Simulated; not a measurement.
# SiNa2P4K4B, PBE: a self-consistent calculation at fixed positions

Program: an electronic-structure code (development build), plane waves with its own PAW datasets. The cell is a crystal's, with a point defect. It was generated, and needn't be a real material.

## Input

Lengths are in Å, energies in eV and positions fractional. Keys for the starting density, mixing and convergence are left out.

```yaml
crystal:
  lattice:
    - [0.015726, 5.158253, 0.004631]
    - [6.354726, -2.559385, 0.003593]
    - [-0.066495, 2.569326, -10.510395]
  atoms:
    - { symbol: Si, position: [0.487332, 0.992, 0.002298] }
    - { symbol: Na, position: [0.301364, 0.445791, 0.857168] }
    - { symbol: Na, position: [0.740938, 0.524249, 0.127372] }
    - { symbol: P, position: [0.460455, 0.306144, 0.377685] }
    - { symbol: P, position: [0.528513, 0.645541, 0.637725] }
    - { symbol: K, position: [0.996001, 0.866904, 0.825608] }
    - { symbol: K, position: [0.02606, 0.140957, 0.15297] }
    - { symbol: B, position: [0.515174, 0.479027, 0.497763] }
    - { symbol: P, position: [0.345839, 0.765638, 0.106133] }
    - { symbol: P, position: [0.657561, 0.234138, 0.891381] }
    - { symbol: K, position: [0.182959, 0.762315, 0.403123] }
    - { symbol: K, position: [0.841704, 0.270261, 0.603958] }
kpoints:
  mp_grid: { grid: [4, 3, 2], shift: [0.5, 0.5, 0.5] }
magnetization:
  spin_polarized: false
scf:
  occupations: { method: fermi_dirac }
  lower_state_search: "off"
hamiltonian:
  pseudopotentials: { kind: paw }
  xc: pbe
basis:
  ecutwfc: 420
```

## Result

- Free energy: -12939.7194 eV per cell, -1078.3099 eV per atom (its zero depends on the PAW datasets)
- Energy extrapolated to zero smearing: -12939.6506 eV per cell
- Valence electrons: 81
- k-points at the start of the run: 12
- Spin: not polarised

Electrons near each atom are the smooth valence density's integral over a sphere (radii in Å: Si 1.40, Na 1.40, P 1.39, K 1.40, B 1.15). The spheres may overlap, only waves up to 11 Å⁻¹ are summed, and the values aren't ionic charges.

| Atom | Electrons |
|---|---|
| Si 1 | 4.33 |
| Na 2 | 8.33 |
| Na 3 | 8.26 |
| P 4 | 4.79 |
| P 5 | 4.65 |
| K 6 | 7.84 |
| K 7 | 7.85 |
| B 8 | 3.18 |
| P 9 | 4.85 |
| P 10 | 4.72 |
| K 11 | 7.82 |
| K 12 | 7.85 |

Long-wave Fourier components of the smooth valence density, as its integral over the cell times exp(-iG·r), in electrons:

| h k l | d, Å | Re | Im |
|---|---|---|---|
| 0 0 1 | 10.513 | 8.09 | 1.75 |
| 0 1 0 | 6.362 | -9.00 | -2.49 |
| 0 1 -1 | 5.463 | 1.31 | 0.77 |
| 0 1 1 | 5.424 | 5.11 | -2.10 |
| 0 0 2 | 5.256 | 1.97 | -1.25 |
| 1 0 0 | 4.676 | 1.69 | -1.21 |
| 1 0 1 | 4.666 | -0.18 | 0.03 |
| 1 -1 1 | 4.653 | -1.07 | 2.95 |
| 1 -1 0 | 4.651 | 2.21 | -3.21 |
| 0 1 -2 | 4.068 | 3.96 | -2.64 |
| 0 1 2 | 4.036 | -7.06 | 1.55 |
| 1 0 -1 | 3.964 | 1.76 | 1.13 |
| 1 0 2 | 3.946 | 12.4 | -2.56 |
| 1 -1 2 | 3.946 | -2.86 | 0.81 |

This state isn't known to be the ground state.
